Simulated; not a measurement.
# Cs2Br6Re, a composed functional: a self-consistent calculation at fixed positions

Program: an electronic-structure code (development build), plane waves with its own PAW datasets. The cell is a known structure type with other elements put in, at an estimated volume. It was generated, and needn't be a real material.

## Input

Lengths are in Å, energies in eV and positions fractional. Keys for the starting density, mixing and convergence are left out.

```yaml
crystal:
  lattice:
    - [0.0, 5.326983, 5.326983]
    - [5.326983, 0.0, 5.326983]
    - [5.326983, 5.326983, 0.0]
  atoms:
    - { symbol: Cs, position: [0.25, 0.25, 0.25] }
    - { symbol: Cs, position: [0.75, 0.75, 0.75] }
    - { symbol: Br, position: [0.7698, 0.2302, 0.2302] }
    - { symbol: Br, position: [0.2302, 0.7698, 0.2302] }
    - { symbol: Br, position: [0.2302, 0.7698, 0.7698] }
    - { symbol: Br, position: [0.7698, 0.2302, 0.7698] }
    - { symbol: Br, position: [0.2302, 0.2302, 0.7698] }
    - { symbol: Br, position: [0.7698, 0.7698, 0.2302] }
    - { symbol: Re, position: [0.0, 0.0, 0.0] }
kpoints:
  mp_grid: { grid: [3, 3, 3], shift: [0.0, 0.0, 0.0] }
magnetization:
  spin_polarized: false
scf:
  occupations: { method: fermi_dirac }
  lower_state_search: "off"
hamiltonian:
  pseudopotentials: { kind: paw }
  xc: { exchange: { rpw86: 0.39, rpbe: 0.61 }, correlation: pbe }
basis:
  ecutwfc: 420
```

## Result

- Free energy: -39112.5167 eV per cell, -4345.8352 eV per atom (its zero depends on the PAW datasets)
- Energy extrapolated to zero smearing: -39112.3520 eV per cell
- Valence electrons: 75
- k-points at the start of the run: 4
- Spin: not polarised

Electrons near each atom are the smooth valence density's integral over a sphere (radii in Å: Cs 1.40, Br 1.40, Re 1.40). The spheres may overlap, only waves up to 11 Å⁻¹ are summed, and the values aren't ionic charges.

| Atom | Electrons |
|---|---|
| Cs 1 | 6.69 |
| Cs 2 | 6.69 |
| Br 3 | 6.17 |
| Br 4 | 6.17 |
| Br 5 | 6.17 |
| Br 6 | 6.17 |
| Br 7 | 6.17 |
| Br 8 | 6.17 |
| Re 9 | 13.71 |

Long-wave Fourier components of the smooth valence density, as its integral over the cell times exp(-iG·r), in electrons:

| h k l | d, Å | Re | Im |
|---|---|---|---|
| 0 0 1 | 6.151 | 16.9 | 0.00 |
| 0 1 0 | 6.151 | 16.9 | 0.00 |
| 1 0 0 | 6.151 | 16.9 | 0.00 |
| 1 1 1 | 6.151 | 16.9 | 0.00 |
| 0 1 1 | 5.327 | 10.8 | 0.00 |
| 1 0 1 | 5.327 | 10.8 | 0.00 |
| 1 1 0 | 5.327 | 10.8 | 0.00 |
| 0 1 -1 | 3.767 | 11.0 | 0.00 |
| 1 0 -1 | 3.767 | 11.0 | 0.00 |
| 1 1 2 | 3.767 | 11.0 | 0.00 |
| 1 2 1 | 3.767 | 11.0 | 0.00 |
| 1 -1 0 | 3.767 | 11.0 | 0.00 |
| 2 1 1 | 3.767 | 11.0 | 0.00 |
| 0 1 2 | 3.212 | 7.95 | 0.00 |

This state isn't known to be the ground state.
